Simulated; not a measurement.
# Re8Gd2Ni2, r2SCAN: a self-consistent calculation at fixed positions

Program: an electronic-structure code (development build), plane waves with its own PAW datasets. The cell is a known structure type with other elements put in, at an estimated volume. It was generated, and needn't be a real material.

## Input

Lengths are in Å, energies in eV and positions fractional. Keys for the starting density, mixing and convergence are left out.

```yaml
crystal:
  lattice:
    - [4.116214, 0.0, 0.0]
    - [2.058107, -7.878147, 0.0]
    - [0.0, 0.0, -6.60065]
  atoms:
    - { symbol: Re, position: [0.314, 0.372, 0.946] }
    - { symbol: Re, position: [0.686, 0.628, 0.446] }
    - { symbol: Re, position: [0.686, 0.628, 0.054] }
    - { symbol: Re, position: [0.314, 0.372, 0.554] }
    - { symbol: Gd, position: [0.121, 0.758, 0.75] }
    - { symbol: Gd, position: [0.879, 0.242, 0.25] }
    - { symbol: Re, position: [0.5, 0.0, 0.0] }
    - { symbol: Re, position: [0.5, 0.0, 0.5] }
    - { symbol: Re, position: [0.943, 0.114, 0.75] }
    - { symbol: Re, position: [0.057, 0.886, 0.25] }
    - { symbol: Ni, position: [0.772, 0.456, 0.75] }
    - { symbol: Ni, position: [0.228, 0.544, 0.25] }
kpoints:
  mp_grid: { grid: [5, 3, 3], shift: [0.0, 0.0, 0.0] }
magnetization:
  spin_polarized: false
scf:
  occupations: { method: fermi_dirac }
  lower_state_search: standard
hamiltonian:
  pseudopotentials: { kind: paw }
  xc: r2scan
basis:
  ecutwfc: 500
```

## Result

- Free energy: -117406.6016 eV per cell, -9783.8835 eV per atom (its zero depends on the PAW datasets)
- Energy extrapolated to zero smearing: -117406.3159 eV per cell
- Valence electrons: 192
- k-points at the start of the run: 16
- Spin: not polarised

Electrons near each atom are the smooth valence density's integral over a sphere (radii in Å: Re 1.40, Gd 1.40, Ni 1.38). The spheres may overlap, only waves up to 11 Å⁻¹ are summed, and the values aren't ionic charges.

| Atom | Electrons |
|---|---|
| Re 1 | 13.65 |
| Re 2 | 13.65 |
| Re 3 | 13.65 |
| Re 4 | 13.65 |
| Gd 5 | 15.99 |
| Gd 6 | 15.99 |
| Re 7 | 13.41 |
| Re 8 | 13.41 |
| Re 9 | 13.45 |
| Re 10 | 13.45 |
| Ni 11 | 18.30 |
| Ni 12 | 18.30 |

Long-wave Fourier components of the smooth valence density, as its integral over the cell times exp(-iG·r), in electrons:

| h k l | d, Å | Re | Im |
|---|---|---|---|
| 0 1 0 | 7.878 | -21.4 | 0.00 |
| 0 1 1 | 5.059 | 7.03 | 0.00 |
| 0 1 -1 | 5.059 | -7.03 | 0.00 |
| 1 0 0 | 3.983 | 5.11 | 0.00 |
| 1 1 0 | 3.983 | 5.11 | 0.00 |
| 0 2 0 | 3.939 | 22.6 | 0.00 |
| 1 0 1 | 3.410 | -7.57 | 0.00 |
| 1 0 -1 | 3.410 | 7.57 | 0.00 |
| 1 1 1 | 3.410 | 7.57 | 0.00 |
| 1 1 -1 | 3.410 | -7.57 | 0.00 |
| 0 2 1 | 3.382 | -11.6 | 0.00 |
| 0 2 -1 | 3.382 | 11.6 | 0.00 |
| 0 0 2 | 3.300 | -23.1 | 0.00 |
| 1 2 0 | 3.240 | -1.97 | 0.00 |

This state isn't known to be the ground state.
